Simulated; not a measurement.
# CoSe4SnCu2, PBE: a self-consistent calculation at fixed positions

Program: an electronic-structure code (development build), plane waves with its own PAW datasets. The cell is disordered. It was generated, and needn't be a real material.

## Input

Lengths are in Å, energies in eV and positions fractional. Keys for the starting density, mixing and convergence are left out.

```yaml
crystal:
  lattice:
    - [4.960508, 0.498895, -0.321227]
    - [-1.343461, 6.274267, -0.714212]
    - [0.014186, -0.991217, 5.852596]
  atoms:
    - { symbol: Co, position: [0.568024, 0.180492, 0.256855] }
    - { symbol: Se, position: [0.091528, 0.361073, 0.219536] }
    - { symbol: Se, position: [0.307251, 0.319957, 0.654444] }
    - { symbol: Se, position: [0.107523, 0.856641, 0.728516] }
    - { symbol: Se, position: [0.63843, 0.042702, 0.777556] }
    - { symbol: Sn, position: [0.989304, 0.909265, 0.266944] }
    - { symbol: Cu, position: [0.85374, 0.484316, 0.832616] }
    - { symbol: Cu, position: [0.432989, 0.705026, 0.048755] }
kpoints:
  mp_grid: { grid: [4, 3, 3], shift: [0.0, 0.5, 0.5] }
magnetization:
  spin_polarized: false
scf:
  occupations: { method: fermi_dirac, width: 0.1124 }
  lower_state_search: "off"
hamiltonian:
  pseudopotentials: { kind: paw }
  xc: pbe
basis:
  ecutwfc: 420
```

## Result

- Free energy: -46273.5994 eV per cell, -5784.1999 eV per atom (its zero depends on the PAW datasets)
- Energy extrapolated to zero smearing: -46273.4345 eV per cell
- Valence electrons: 133
- k-points at the start of the run: 19
- Spin: not polarised

Electrons near each atom are the smooth valence density's integral over a sphere (radii in Å: Co 1.39, Se 1.40, Sn 1.40, Cu 1.40). The spheres may overlap, only waves up to 11 Å⁻¹ are summed, and the values aren't ionic charges.

| Atom | Electrons |
|---|---|
| Co 1 | 16.03 |
| Se 2 | 14.79 |
| Se 3 | 14.79 |
| Se 4 | 14.85 |
| Se 5 | 14.72 |
| Sn 6 | 12.05 |
| Cu 7 | 18.08 |
| Cu 8 | 18.09 |

Long-wave Fourier components of the smooth valence density, as its integral over the cell times exp(-iG·r), in electrons:

| h k l | d, Å | Re | Im |
|---|---|---|---|
| 0 1 0 | 6.161 | 1.60 | -9.06 |
| 0 0 1 | 5.678 | 18.6 | 8.52 |
| 1 0 0 | 4.939 | 0.64 | -4.75 |
| 0 1 -1 | 4.925 | -3.02 | 21.3 |
| 1 -1 0 | 4.122 | -14.8 | -1.75 |
| 1 0 -1 | 3.948 | -2.60 | 4.06 |
| 0 1 1 | 3.689 | -18.4 | 12.6 |
| 1 1 0 | 3.632 | -3.99 | 12.7 |
| 1 0 1 | 3.538 | -12.7 | 11.4 |
| 1 -1 1 | 3.500 | 1.05 | 9.63 |
| 1 1 -1 | 3.475 | 1.69 | -16.6 |
| 1 -1 -1 | 3.192 | -32.1 | 18.0 |
| 0 2 -1 | 3.099 | 9.37 | -35.5 |
| 0 2 0 | 3.081 | -4.70 | 17.1 |

This state isn't known to be the ground state.
